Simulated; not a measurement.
# Br6Ir2, PBE: a self-consistent calculation at fixed positions

Program: an electronic-structure code (development build), plane waves with its own PAW datasets. The cell is a known structure type with other elements put in, then strained and with its atoms displaced. It was generated, and needn't be a real material.

## Input

Lengths are in Å, energies in eV and positions fractional. Keys for the starting density, mixing and convergence are left out.

```yaml
crystal:
  lattice:
    - [6.373897, 0.010855, 0.001776]
    - [3.17749, -5.515783, -0.031746]
    - [2.05484, -0.032195, -6.13341]
  atoms:
    - { symbol: Br, position: [0.432457, 0.647872, 0.220492] }
    - { symbol: Br, position: [0.907486, 0.658209, 0.783595] }
    - { symbol: Br, position: [0.576794, 0.352891, 0.787285] }
    - { symbol: Br, position: [0.082994, 0.323619, 0.227087] }
    - { symbol: Ir, position: [0.171102, 0.653357, 0.005761] }
    - { symbol: Ir, position: [0.826553, 0.339691, 0.009754] }
    - { symbol: Br, position: [0.23436, 0.006367, 0.767736] }
    - { symbol: Br, position: [0.778797, 0.006667, 0.220523] }
kpoints:
  mp_grid: { grid: [4, 3, 3], shift: [0.5, 0.5, 0.0] }
magnetization:
  spin_polarized: false
scf:
  occupations: { method: fermi_dirac, width: 0.0229 }
  lower_state_search: "off"
hamiltonian:
  pseudopotentials: { kind: paw }
  xc: pbe
basis:
  ecutwfc: 420
```

## Result

- Free energy: -40571.6549 eV per cell, -5071.4569 eV per atom (its zero depends on the PAW datasets)
- Energy extrapolated to zero smearing: -40571.6549 eV per cell
- Valence electrons: 76
- k-points at the start of the run: 18
- Spin: not polarised

Electrons near each atom are the smooth valence density's integral over a sphere (radii in Å: Br 1.40, Ir 1.40). The spheres may overlap, only waves up to 11 Å⁻¹ are summed, and the values aren't ionic charges.

| Atom | Electrons |
|---|---|
| Br 1 | 6.21 |
| Br 2 | 6.16 |
| Br 3 | 6.22 |
| Br 4 | 6.17 |
| Ir 5 | 15.94 |
| Ir 6 | 16.16 |
| Br 7 | 6.05 |
| Br 8 | 6.18 |

Long-wave Fourier components of the smooth valence density, as the integral over the cell of the density times exp(-iG·r), in electrons:

| h k l | d, Å | Re | Im |
|---|---|---|---|
| 0 0 1 | 6.134 | 35.4 | -1.47 |
| 0 1 0 | 5.521 | -16.7 | -1.06 |
| 1 0 0 | 5.317 | 14.1 | 0.57 |
| 1 1 0 | 5.286 | 14.9 | -0.81 |
| 1 1 1 | 4.720 | 13.5 | -0.87 |
| 1 0 1 | 4.705 | 13.0 | -0.24 |
| 0 1 1 | 4.128 | -15.2 | 0.04 |
| 0 1 -1 | 4.080 | -13.3 | -0.64 |
| 1 0 -1 | 3.564 | 9.93 | 1.45 |
| 1 1 -1 | 3.539 | 10.9 | 1.94 |
| 1 -1 0 | 3.153 | -18.6 | 0.27 |
| 1 2 0 | 3.134 | -20.6 | -1.10 |
| 2 1 1 | 3.134 | 19.6 | -0.29 |
| 0 0 2 | 3.067 | 3.88 | -1.77 |

This state isn't known to be the ground state.
